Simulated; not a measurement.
# Bi3O10H2Na, RPBE: a self-consistent calculation at fixed positions

Program: an electronic-structure code (development build), plane waves with its own PAW datasets. The cell is a known structure type with other elements put in, at an estimated volume, with no exact symmetry. It was generated, and needn't be a real material.

## Input

Lengths are in Å, energies in eV and positions fractional. Keys for the starting density, mixing and convergence are left out.

```yaml
crystal:
  lattice:
    - [6.877305, 0.0, 0.0]
    - [-2.139704, 4.404054, 4.939567]
    - [0.518586, -2.093997, 4.939567]
  atoms:
    - { symbol: Bi, position: [0.8529, 0.2718, 0.3341] }
    - { symbol: O, position: [0.33, 0.793, 0.53] }
    - { symbol: Bi, position: [0.999, 0.995, 0.999] }
    - { symbol: O, position: [0.908, 0.642, 0.886] }
    - { symbol: O, position: [0.716, 0.949, 0.22] }
    - { symbol: H, position: [0.0816, 0.6136, 0.6496] }
    - { symbol: O, position: [0.424, 0.573, 0.207] }
    - { symbol: O, position: [0.553, 0.242, 0.563] }
    - { symbol: O, position: [0.005, 0.332, 0.771] }
    - { symbol: Na, position: [0.47, 0.925, 0.96] }
    - { symbol: O, position: [0.115, 0.092, 0.368] }
    - { symbol: O, position: [0.985, 0.678, 0.38] }
    - { symbol: H, position: [0.3906, 0.31, 0.2827] }
    - { symbol: Bi, position: [0.6188, 0.665, 0.587] }
    - { symbol: O, position: [0.444, 0.255, 0.054] }
    - { symbol: O, position: [0.714, 0.972, 0.692] }
kpoints:
  mp_grid: { grid: [3, 3, 4], shift: [0.5, 0.0, 0.0] }
magnetization:
  spin_polarized: false
scf:
  occupations: { method: gaussian, width: 0.0171 }
  lower_state_search: "off"
hamiltonian:
  pseudopotentials: { kind: paw }
  xc: rpbe
basis:
  ecutwfc: 420
```

## Result

- Free energy: -44423.7553 eV per cell, -2776.4847 eV per atom (its zero depends on the PAW datasets)
- Energy extrapolated to zero smearing: -44423.7539 eV per cell
- Valence electrons: 116
- k-points at the start of the run: 19
- Spin: not polarised

Electrons near each atom are the smooth valence density's integral over a sphere (radii in Å: Bi 1.40, O 0.95, H 0.66, Na 1.40). The spheres may overlap, only waves up to 11 Å⁻¹ are summed, and the values aren't ionic charges.

| Atom | Electrons |
|---|---|
| Bi 1 | 12.60 |
| O 2 | 5.31 |
| Bi 3 | 12.72 |
| O 4 | 5.33 |
| O 5 | 5.75 |
| H 6 | 0.40 |
| O 7 | 5.33 |
| O 8 | 5.41 |
| O 9 | 5.45 |
| Na 10 | 8.70 |
| O 11 | 5.34 |
| O 12 | 5.40 |
| H 13 | 0.44 |
| Bi 14 | 12.58 |
| O 15 | 5.30 |
| O 16 | 5.62 |

Long-wave Fourier components of the smooth valence density, as its integral over the cell times exp(-iG·r), in electrons:

| h k l | d, Å | Re | Im |
|---|---|---|---|
| 1 0 0 | 6.353 | 2.22 | 19.1 |
| 0 1 0 | 5.983 | 14.0 | 3.15 |
| 1 -1 0 | 5.495 | 3.62 | 10.6 |
| 0 1 1 | 4.940 | 4.61 | -4.18 |
| 0 0 1 | 4.850 | -4.52 | -4.86 |
| 1 0 1 | 4.397 | 2.76 | -12.3 |
| 1 -1 -1 | 4.025 | 4.93 | -1.71 |
| 1 1 1 | 3.785 | -1.98 | -5.20 |
| 1 1 0 | 3.718 | 3.24 | -6.96 |
| 1 0 -1 | 3.474 | 6.61 | -2.16 |
| 2 -1 0 | 3.374 | -6.18 | -4.45 |
| 1 -1 1 | 3.342 | 6.22 | -4.55 |
| 0 2 1 | 3.239 | 19.4 | 11.8 |
| 1 -2 -1 | 3.219 | 5.50 | 15.1 |

This state isn't known to be the ground state.
